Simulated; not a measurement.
# YSe, r2SCAN: a self-consistent calculation at fixed positions

Program: an electronic-structure code (development build), plane waves with its own PAW datasets. The cell is a known structure type with other elements put in, then strained and with its atoms displaced. It was generated, and needn't be a real material.

## Input

Lengths are in Å, energies in eV and positions fractional. Keys for the starting density, mixing and convergence are left out.

```yaml
crystal:
  lattice:
    - [-0.016415, 3.09107, 3.074097]
    - [3.038054, 0.051652, 3.00603]
    - [3.034623, 3.019572, 0.055083]
  atoms:
    - { symbol: "Y", position: [0.991906, 0.011813, 0.001007] }
    - { symbol: Se, position: [0.452898, 0.561947, 0.521769] }
kpoints:
  mp_grid: { grid: [5, 5, 5], shift: [0.0, 0.0, 0.0] }
magnetization:
  spin_polarized: false
scf:
  occupations: { method: fermi_dirac }
  lower_state_search: "off"
hamiltonian:
  pseudopotentials: { kind: paw }
  xc: r2scan
basis:
  ecutwfc: 500
```

## Result

- Free energy: -9341.5819 eV per cell, -4670.7909 eV per atom (its zero depends on the PAW datasets)
- Energy extrapolated to zero smearing: -9341.5616 eV per cell
- Valence electrons: 27
- k-points at the start of the run: 63
- Spin: not polarised

Electrons near each atom are the smooth valence density's integral over a sphere (radii in Å: Y 1.40, Se 1.40). The spheres may overlap, only waves up to 11 Å⁻¹ are summed, and the values aren't ionic charges.

| Atom | Electrons |
|---|---|
| Y 1 | 8.76 |
| Se 2 | 15.15 |

Long-wave Fourier components of the smooth valence density, as its integral over the cell times exp(-iG·r), in electrons:

| h k l | d, Å | Re | Im |
|---|---|---|---|
| 1 0 0 | 3.557 | -5.37 | -3.24 |
| 1 1 1 | 3.532 | -5.58 | 2.59 |
| 0 1 0 | 3.452 | -5.00 | 4.10 |
| 0 0 1 | 3.446 | -5.77 | 1.60 |
| 0 1 1 | 3.045 | 14.8 | -5.93 |
| 1 0 1 | 3.028 | 16.1 | 1.97 |
| 1 1 0 | 3.011 | 16.1 | -1.14 |
| 2 1 1 | 2.180 | 11.8 | 0.63 |
| 1 -1 0 | 2.154 | 9.71 | 5.70 |
| 1 0 -1 | 2.145 | 10.8 | 3.68 |
| 1 1 2 | 2.140 | 11.0 | -3.09 |
| 1 2 1 | 2.136 | 9.95 | -5.15 |
| 0 1 -1 | 2.093 | 11.0 | -2.24 |
| 2 0 1 | 1.850 | -3.96 | -2.90 |

This state isn't known to be the ground state.
